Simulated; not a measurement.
# Pt3Si3Mn3H6FeAl2, PBE: a self-consistent calculation at fixed positions

Program: an electronic-structure code (development build), plane waves with its own PAW datasets. The cell is a stack of two films. It was generated, and needn't be a real material.

## Input

Lengths are in Å, energies in eV and positions fractional. Keys for the starting density, mixing and convergence are left out.

```yaml
crystal:
  lattice:
    - [4.340244, 0.020804, 0.046522]
    - [2.152105, -3.645944, 0.018732]
    - [0.149888, 0.01685, 13.929517]
  atoms:
    - { symbol: Pt, position: [0.751376, 0.373147, 0.109005] }
    - { symbol: Pt, position: [0.087835, 0.71757, 0.322797] }
    - { symbol: Pt, position: [0.427819, 0.055698, 0.540721] }
    - { symbol: Si, position: [0.437078, 0.045599, 0.053917] }
    - { symbol: Si, position: [0.735847, 0.381081, 0.271743] }
    - { symbol: Si, position: [0.080806, 0.703762, 0.485815] }
    - { symbol: Mn, position: [0.091138, 0.713939, 0.163838] }
    - { symbol: Mn, position: [0.409678, 0.050523, 0.379032] }
    - { symbol: Mn, position: [0.741439, 0.385501, 0.597065] }
    - { symbol: H, position: [0.231971, 0.570738, 0.764482] }
    - { symbol: H, position: [0.370076, 0.275927, 0.907572] }
    - { symbol: H, position: [0.902719, 0.264833, 0.904317] }
    - { symbol: H, position: [0.703698, 0.597584, 0.766868] }
    - { symbol: H, position: [0.888074, 0.751951, 0.911164] }
    - { symbol: H, position: [0.221666, 0.078236, 0.76295] }
    - { symbol: Fe, position: [0.049124, 0.425431, 0.838526] }
    - { symbol: Al, position: [0.379832, 0.765508, 0.908109] }
    - { symbol: Al, position: [0.711646, 0.102192, 0.760839] }
kpoints:
  mp_grid: { grid: [5, 5, 2], shift: [0.5, 0.0, 0.5] }
magnetization:
  spin_polarized: false
scf:
  occupations: { method: fermi_dirac }
  lower_state_search: "off"
hamiltonian:
  pseudopotentials: { kind: paw }
  xc: pbe
basis:
  ecutwfc: 420
```

## Result

- Free energy: -56820.2348 eV per cell, -3156.6797 eV per atom (its zero depends on the PAW datasets)
- Energy extrapolated to zero smearing: -56819.9068 eV per cell
- Valence electrons: 139
- k-points at the start of the run: 25
- Spin: not polarised

Electrons near each atom are the smooth valence density's integral over a sphere (radii in Å: Pt 1.40, Si 1.40, Mn 1.40, H 0.66, Fe 1.40, Al 1.40). The spheres may overlap, only waves up to 11 Å⁻¹ are summed, and the values aren't ionic charges.

| Atom | Electrons |
|---|---|
| Pt 1 | 17.23 |
| Pt 2 | 17.49 |
| Pt 3 | 17.20 |
| Si 4 | 3.32 |
| Si 5 | 3.60 |
| Si 6 | 3.58 |
| Mn 7 | 14.78 |
| Mn 8 | 14.73 |
| Mn 9 | 14.32 |
| H 10 | 0.68 |
| H 11 | 0.69 |
| H 12 | 0.75 |
| H 13 | 0.65 |
| H 14 | 0.68 |
| H 15 | 0.65 |
| Fe 16 | 17.01 |
| Al 17 | 2.08 |
| Al 18 | 1.98 |

Long-wave Fourier components of the smooth valence density, as its integral over the cell times exp(-iG·r), in electrons:

| h k l | d, Å | Re | Im |
|---|---|---|---|
| 0 0 1 | 13.927 | -13.4 | -19.8 |
| 0 0 2 | 6.963 | -0.49 | -4.31 |
| 0 0 3 | 4.642 | -19.5 | 2.97 |
| 1 0 0 | 3.748 | 10.6 | -4.27 |
| 1 1 0 | 3.716 | -11.1 | -0.37 |
| 0 1 0 | 3.656 | -11.2 | -6.76 |
| 1 0 1 | 3.637 | 14.3 | 3.70 |
| 1 1 1 | 3.606 | 29.8 | -14.2 |
| 1 0 -1 | 3.601 | 30.4 | 11.4 |
| 1 1 -1 | 3.575 | -6.20 | 15.5 |
| 0 1 -1 | 3.538 | -44.5 | 10.1 |
| 0 1 1 | 3.534 | -1.40 | -6.57 |
| 0 0 4 | 3.482 | -38.0 | -34.1 |
| 1 0 2 | 3.328 | 2.80 | 14.9 |

This state isn't known to be the ground state.
